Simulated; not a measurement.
# O8Cl2Rb2, r2SCAN: a self-consistent calculation at fixed positions

Program: an electronic-structure code (development build), plane waves with its own PAW datasets. The cell is a known structure type with other elements put in, at an estimated volume. It was generated, and needn't be a real material.

## Input

Lengths are in Å, energies in eV and positions fractional. Keys for the starting density, mixing and convergence are left out.

```yaml
crystal:
  lattice:
    - [0.0, 5.616572, 0.0]
    - [5.616572, 0.0, 0.0]
    - [2.808286, 2.808286, -7.237282]
  atoms:
    - { symbol: O, position: [0.6692, 0.4387, 0.123] }
    - { symbol: O, position: [0.1887, 0.4578, 0.623] }
    - { symbol: O, position: [0.2078, 0.4383, 0.123] }
    - { symbol: O, position: [0.1883, 0.9192, 0.623] }
    - { symbol: O, position: [0.0808, 0.8113, 0.377] }
    - { symbol: O, position: [0.5613, 0.7922, 0.877] }
    - { symbol: O, position: [0.5422, 0.8117, 0.377] }
    - { symbol: O, position: [0.5617, 0.3308, 0.877] }
    - { symbol: Cl, position: [0.5, 0.5, 0.0] }
    - { symbol: Cl, position: [0.25, 0.75, 0.5] }
    - { symbol: Rb, position: [0.0, 0.0, 0.0] }
    - { symbol: Rb, position: [0.75, 0.25, 0.5] }
kpoints:
  mp_grid: { grid: [4, 4, 3], shift: [0.5, 0.5, 0.5] }
magnetization:
  spin_polarized: false
scf:
  occupations: { method: fermi_dirac, width: 0.136 }
  lower_state_search: "off"
hamiltonian:
  pseudopotentials: { kind: paw }
  xc: r2scan
basis:
  ecutwfc: 500
```

## Result

- Free energy: -13257.2083 eV per cell, -1104.7674 eV per atom (its zero depends on the PAW datasets)
- Energy extrapolated to zero smearing: -13257.2083 eV per cell
- Valence electrons: 80
- k-points at the start of the run: 24
- Spin: not polarised

Electrons near each atom are the smooth valence density's integral over a sphere (radii in Å: O 0.95, Cl 1.28, Rb 1.40). The spheres may overlap, only waves up to 11 Å⁻¹ are summed, and the values aren't ionic charges.

| Atom | Electrons |
|---|---|
| O 1 | 5.72 |
| O 2 | 5.72 |
| O 3 | 5.72 |
| O 4 | 5.72 |
| O 5 | 5.72 |
| O 6 | 5.72 |
| O 7 | 5.72 |
| O 8 | 5.72 |
| Cl 9 | 8.71 |
| Cl 10 | 8.71 |
| Rb 11 | 7.43 |
| Rb 12 | 7.43 |

Long-wave Fourier components of the smooth valence density, as the integral over the cell of the density times exp(-iG·r), in electrons:

| h k l | d, Å | Re | Im |
|---|---|---|---|
| 0 1 0 | 5.236 | -6.27 | 6.27 |
| 0 1 1 | 5.236 | -6.27 | -6.27 |
| 1 0 0 | 5.236 | -6.27 | -6.27 |
| 1 0 1 | 5.236 | -6.27 | 6.27 |
| 0 1 2 | 3.660 | -10.9 | 10.9 |
| 0 1 -1 | 3.660 | -10.9 | -10.9 |
| 1 0 2 | 3.660 | -10.9 | -10.9 |
| 1 0 -1 | 3.660 | -10.9 | 10.9 |
| 0 0 2 | 3.619 | 18.9 | 0.00 |
| 1 1 0 | 3.482 | 20.3 | 0.00 |
| 1 1 2 | 3.482 | 20.3 | 0.00 |
| 1 -1 1 | 3.482 | 20.3 | 0.00 |
| 1 -1 -1 | 3.482 | 20.3 | 0.00 |
| 0 2 1 | 2.808 | 13.2 | 0.00 |

This state isn't known to be the ground state.
